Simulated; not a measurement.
# O4K2U, PBE: a self-consistent calculation at fixed positions

Program: an electronic-structure code (development build), plane waves with its own PAW datasets. The cell matches entry 1530199 of the Crystallography Open Database, at 1.037 times its volume per atom.

## Input

Lengths are in Å, energies in eV and positions fractional. Keys for the starting density, mixing and convergence are left out.

```yaml
crystal:
  lattice:
    - [0.0, 4.387631, 0.0]
    - [4.387631, 0.0, 0.0]
    - [2.193815, 2.193815, -6.644705]
  atoms:
    - { symbol: O, position: [0.151, 0.151, 0.698] }
    - { symbol: O, position: [0.849, 0.849, 0.302] }
    - { symbol: O, position: [0.5, 0.0, 0.0] }
    - { symbol: O, position: [0.0, 0.5, 0.0] }
    - { symbol: K, position: [0.352, 0.352, 0.296] }
    - { symbol: K, position: [0.648, 0.648, 0.704] }
    - { symbol: U, position: [0.0, 0.0, 0.0] }
kpoints:
  mp_grid: { grid: [4, 4, 3], shift: [0.5, 0.5, 0.0] }
magnetization:
  spin_polarized: false
scf:
  occupations: { method: fermi_dirac }
  lower_state_search: "off"
hamiltonian:
  pseudopotentials: { kind: paw }
  xc: pbe
basis:
  ecutwfc: 420
```

## Result

- Free energy: -19444.4162 eV per cell, -2777.7737 eV per atom (its zero depends on the PAW datasets)
- Energy extrapolated to zero smearing: -19444.4161 eV per cell
- Valence electrons: 56
- k-points at the start of the run: 16
- Spin: not polarised

Electrons near each atom are the smooth valence density's integral over a sphere (radii in Å: O 0.95, K 1.40, U 1.40). The spheres may overlap, only waves up to 11 Å⁻¹ are summed, and the values aren't ionic charges.

| Atom | Electrons |
|---|---|
| O 1 | 5.65 |
| O 2 | 5.65 |
| O 3 | 5.69 |
| O 4 | 5.69 |
| K 5 | 7.85 |
| K 6 | 7.85 |
| U 7 | 11.41 |

Long-wave Fourier components of the smooth valence density, as the integral over the cell of the density times exp(-iG·r), in electrons:

| h k l | d, Å | Re | Im |
|---|---|---|---|
| 0 0 1 | 6.645 | 14.6 | 0.00 |
| 1 0 0 | 4.166 | 6.70 | 0.00 |
| 0 1 0 | 4.166 | 6.70 | 0.00 |
| 0 1 1 | 4.166 | 6.70 | 0.00 |
| 1 0 1 | 4.166 | 6.70 | 0.00 |
| 0 0 2 | 3.322 | -1.11 | 0.00 |
| 0 1 2 | 3.117 | 6.64 | 0.00 |
| 1 0 -1 | 3.117 | 6.64 | 0.00 |
| 0 1 -1 | 3.117 | 6.64 | 0.00 |
| 1 0 2 | 3.117 | 6.64 | 0.00 |
| 1 -1 0 | 3.103 | 16.1 | 0.00 |
| 1 1 1 | 3.103 | 16.1 | 0.00 |
| 1 1 0 | 2.811 | -9.35 | 0.00 |
| 1 1 2 | 2.811 | -9.35 | 0.00 |

This state isn't known to be the ground state.
